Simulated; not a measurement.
# SbEu, PBE: a self-consistent calculation at fixed positions

Program: an electronic-structure code (development build), plane waves with its own PAW datasets. The system is an isolated atom, molecule or cluster in a periodic box.

## Input

Lengths are in Å, energies in eV and positions fractional. Keys for the starting density, mixing and convergence are left out.

```yaml
crystal:
  lattice:
    - [12.82421, 0.0, 0.0]
    - [0.0, 8.781834, 0.0]
    - [0.0, 0.0, 13.177082]
  atoms:
    - { symbol: Sb, position: [0.907428, 0.760475, 0.480792] }
    - { symbol: Eu, position: [0.129094, 0.740761, 0.218033] }
kpoints:
  mp_grid: { grid: [1, 1, 1], shift: [0.0, 0.0, 0.0] }
magnetization:
  spin_polarized: false
scf:
  occupations: { method: fermi_dirac }
  lower_state_search: "off"
hamiltonian:
  pseudopotentials: { kind: paw }
  xc: pbe
basis:
  ecutwfc: 420
```

## Result

- Free energy: -15238.8516 eV per cell, -7619.4258 eV per atom (its zero depends on the PAW datasets)
- Energy extrapolated to zero smearing: -15238.1684 eV per cell
- Valence electrons: 32
- k-points at the start of the run: 1
- Spin: not polarised

Electrons near each atom are the smooth valence density's integral over a sphere (radii in Å: Sb 1.40, Eu 1.40). The spheres may overlap, only waves up to 11 Å⁻¹ are summed, and the values aren't ionic charges.

| Atom | Electrons |
|---|---|
| Sb 1 | 12.83 |
| Eu 2 | 14.64 |

Long-wave Fourier components of the smooth valence density, as its integral over the cell times exp(-iG·r), in electrons:

| h k l | d, Å | Re | Im |
|---|---|---|---|
| 0 0 1 | 13.177 | -11.4 | -17.5 |
| 1 0 0 | 12.824 | 23.3 | -3.54 |
| 1 0 1 | 9.190 | -19.6 | -21.8 |
| 1 0 -1 | 9.190 | 0.29 | 1.93 |
| 0 1 0 | 8.782 | 0.04 | 29.3 |
| 0 1 1 | 7.308 | 15.0 | -9.79 |
| 0 1 -1 | 7.308 | -17.2 | -11.2 |
| 1 1 0 | 7.246 | 3.41 | 22.5 |
| 1 -1 0 | 7.246 | -3.10 | -20.3 |
| 0 0 2 | 6.588 | -0.45 | -2.38 |
| 2 0 0 | 6.412 | 4.53 | -2.28 |
| 1 1 1 | 6.349 | 19.9 | -18.0 |
| 1 1 -1 | 6.349 | -3.27 | -0.51 |
| 1 -1 1 | 6.349 | -20.3 | 18.3 |

This state isn't known to be the ground state.
